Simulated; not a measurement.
# Cr2Sn2Te3F, r2SCAN: a self-consistent calculation at fixed positions

Program: an electronic-structure code (development build), plane waves with its own PAW datasets. The cell is a crystal's, with a point defect. It was generated, and needn't be a real material.

## Input

Lengths are in Å, energies in eV and positions fractional. Keys for the starting density, mixing and convergence are left out.

```yaml
crystal:
  lattice:
    - [0.049934, 6.098405, 0.13434]
    - [6.022845, 0.049934, 0.059704]
    - [2.980298, 2.947959, -5.653865]
  atoms:
    - { symbol: Cr, position: [0.460548, 0.46598, 0.020877] }
    - { symbol: Cr, position: [0.205733, 0.816362, 0.488371] }
    - { symbol: Sn, position: [0.978836, 0.06364, 0.002393] }
    - { symbol: Sn, position: [0.732915, 0.167788, 0.503387] }
    - { symbol: Te, position: [0.38251, 0.401734, 0.741567] }
    - { symbol: Te, position: [0.598911, 0.091914, 0.300281] }
    - { symbol: F, position: [0.911373, 0.900307, 0.726528] }
    - { symbol: Te, position: [0.16197, 0.619735, 0.2497] }
kpoints:
  mp_grid: { grid: [4, 4, 3], shift: [0.5, 0.0, 0.5] }
magnetization:
  spin_polarized: false
scf:
  occupations: { method: fermi_dirac, width: 0.0251 }
  lower_state_search: "off"
hamiltonian:
  pseudopotentials: { kind: paw }
  xc: r2scan
basis:
  ecutwfc: 500
```

## Result

- Free energy: -40624.3571 eV per cell, -5078.0446 eV per atom (its zero depends on the PAW datasets)
- Energy extrapolated to zero smearing: -40624.3466 eV per cell
- Valence electrons: 111
- k-points at the start of the run: 24
- Spin: not polarised

Electrons near each atom are the smooth valence density's integral over a sphere (radii in Å: Cr 1.40, Sn 1.40, Te 1.40, F 0.96). The spheres may overlap, only waves up to 11 Å⁻¹ are summed, and the values aren't ionic charges.

| Atom | Electrons |
|---|---|
| Cr 1 | 13.41 |
| Cr 2 | 13.23 |
| Sn 3 | 12.36 |
| Sn 4 | 12.73 |
| Te 5 | 14.32 |
| Te 6 | 14.90 |
| F 7 | 6.68 |
| Te 8 | 14.27 |

Long-wave Fourier components of the smooth valence density, as its integral over the cell times exp(-iG·r), in electrons:

| h k l | d, Å | Re | Im |
|---|---|---|---|
| 0 0 1 | 5.746 | -5.88 | -8.85 |
| 1 0 0 | 5.484 | -6.44 | -11.0 |
| 0 1 0 | 5.376 | 5.10 | -7.88 |
| 0 1 1 | 5.292 | -8.64 | -11.2 |
| 1 0 1 | 5.289 | 0.59 | -3.57 |
| 1 1 1 | 4.317 | 6.69 | -2.44 |
| 1 -1 0 | 4.250 | -3.43 | 7.30 |
| 1 1 0 | 3.528 | 38.5 | 42.4 |
| 1 -1 -1 | 3.445 | 34.1 | -27.5 |
| 1 -1 1 | 3.389 | 37.3 | 42.4 |
| 1 1 2 | 3.380 | 29.5 | -31.6 |
| 1 0 -1 | 3.309 | 0.12 | -3.24 |
| 0 1 -1 | 3.260 | -17.4 | -1.93 |
| 0 1 2 | 3.204 | 12.2 | 3.42 |

This state isn't known to be the ground state.
